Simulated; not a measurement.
# YRh3Ga, r2SCAN: a self-consistent calculation at fixed positions

Program: an electronic-structure code (development build), plane waves with its own PAW datasets. The cell is a known structure type with other elements put in, at an estimated volume. It was generated, and needn't be a real material.

## Input

Lengths are in Å, energies in eV and positions fractional. Keys for the starting density, mixing and convergence are left out.

```yaml
crystal:
  lattice:
    - [4.390036, 0.0, 0.0]
    - [0.0, 4.390036, 0.0]
    - [0.0, 0.0, 4.390036]
  atoms:
    - { symbol: "Y", position: [0.0, 0.0, 0.0] }
    - { symbol: Rh, position: [0.0, 0.5, 0.5] }
    - { symbol: Rh, position: [0.5, 0.0, 0.5] }
    - { symbol: Rh, position: [0.5, 0.5, 0.0] }
    - { symbol: Ga, position: [0.5, 0.5, 0.5] }
kpoints:
  mp_grid: { grid: [4, 4, 4], shift: [0.0, 0.0, 0.0] }
magnetization:
  spin_polarized: false
scf:
  occupations: { method: fermi_dirac }
  lower_state_search: "off"
hamiltonian:
  pseudopotentials: { kind: paw }
  xc: r2scan
basis:
  ecutwfc: 500
```

## Result

- Free energy: -26896.7297 eV per cell, -5379.3459 eV per atom (its zero depends on the PAW datasets)
- Energy extrapolated to zero smearing: -26896.6797 eV per cell
- Valence electrons: 75
- k-points at the start of the run: 10
- Spin: not polarised

Electrons near each atom are the smooth valence density's integral over a sphere (radii in Å: Y 1.40, Rh 1.40, Ga 1.40). The spheres may overlap, only waves up to 11 Å⁻¹ are summed, and the values aren't ionic charges.

| Atom | Electrons |
|---|---|
| Y 1 | 8.76 |
| Rh 2 | 16.49 |
| Rh 3 | 16.49 |
| Rh 4 | 16.49 |
| Ga 5 | 14.08 |

Long-wave Fourier components of the smooth valence density, as its integral over the cell times exp(-iG·r), in electrons:

| h k l | d, Å | Re | Im |
|---|---|---|---|
| 0 0 1 | 4.390 | -17.0 | 0.00 |
| 0 1 0 | 4.390 | -17.0 | 0.00 |
| 1 0 0 | 4.390 | -17.0 | 0.00 |
| 0 1 1 | 3.104 | 3.57 | 0.00 |
| 0 1 -1 | 3.104 | 3.57 | 0.00 |
| 1 0 1 | 3.104 | 3.57 | 0.00 |
| 1 0 -1 | 3.104 | 3.57 | 0.00 |
| 1 1 0 | 3.104 | 3.57 | 0.00 |
| 1 -1 0 | 3.104 | 3.57 | 0.00 |
| 1 1 1 | 2.535 | 23.3 | 0.00 |
| 1 1 -1 | 2.535 | 23.3 | 0.00 |
| 1 -1 1 | 2.535 | 23.3 | 0.00 |
| 1 -1 -1 | 2.535 | 23.3 | 0.00 |
| 0 0 2 | 2.195 | 33.7 | 0.00 |

This state isn't known to be the ground state.
